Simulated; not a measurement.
# ScN, PBE: a self-consistent calculation at fixed positions

Program: an electronic-structure code (development build), plane waves with its own PAW datasets. The cell is a known structure type with other elements put in, at an estimated volume. It was generated, and needn't be a real material.

## Input

Lengths are in Å, energies in eV and positions fractional. Keys for the starting density, mixing and convergence are left out.

```yaml
crystal:
  lattice:
    - [0.0, 2.290031, 2.290031]
    - [2.290031, 0.0, 2.290031]
    - [2.290031, 2.290031, 0.0]
  atoms:
    - { symbol: Sc, position: [0.0, 0.0, 0.0] }
    - { symbol: "N", position: [0.5, 0.5, 0.5] }
kpoints:
  mp_grid: { grid: [7, 7, 7], shift: [0.0, 0.0, 0.0] }
magnetization:
  spin_polarized: false
scf:
  occupations: { method: methfessel_paxton, width: 0.2042 }
  lower_state_search: "off"
hamiltonian:
  pseudopotentials: { kind: paw }
  xc: pbe
basis:
  ecutwfc: 420
```

## Result

- Free energy: -2523.5949 eV per cell, -1261.7975 eV per atom (its zero depends on the PAW datasets)
- Energy extrapolated to zero smearing: -2523.5947 eV per cell
- Valence electrons: 16
- k-points at the start of the run: 20
- Spin: not polarised

Electrons near each atom are the smooth valence density's integral over a sphere (radii in Å: Sc 1.40, N 1.02). The spheres may overlap, only waves up to 11 Å⁻¹ are summed, and the values aren't ionic charges.

| Atom | Electrons |
|---|---|
| Sc 1 | 9.83 |
| N 2 | 4.86 |

Long-wave Fourier components of the smooth valence density, as its integral over the cell times exp(-iG·r), in electrons:

| h k l | d, Å | Re | Im |
|---|---|---|---|
| 0 0 1 | 2.644 | 2.54 | 0.00 |
| 0 1 0 | 2.644 | 2.54 | 0.00 |
| 1 0 0 | 2.644 | 2.54 | 0.00 |
| 1 1 1 | 2.644 | 2.54 | 0.00 |
| 0 1 1 | 2.290 | 7.45 | 0.00 |
| 1 0 1 | 2.290 | 7.45 | 0.00 |
| 1 1 0 | 2.290 | 7.45 | 0.00 |
| 1 2 1 | 1.619 | 4.06 | 0.00 |
| 2 1 1 | 1.619 | 4.06 | 0.00 |
| 0 1 -1 | 1.619 | 4.06 | 0.00 |
| 1 0 -1 | 1.619 | 4.06 | 0.00 |
| 1 1 2 | 1.619 | 4.06 | 0.00 |
| 1 -1 0 | 1.619 | 4.06 | 0.00 |
| 0 1 2 | 1.381 | 1.18 | 0.00 |

This state isn't known to be the ground state.
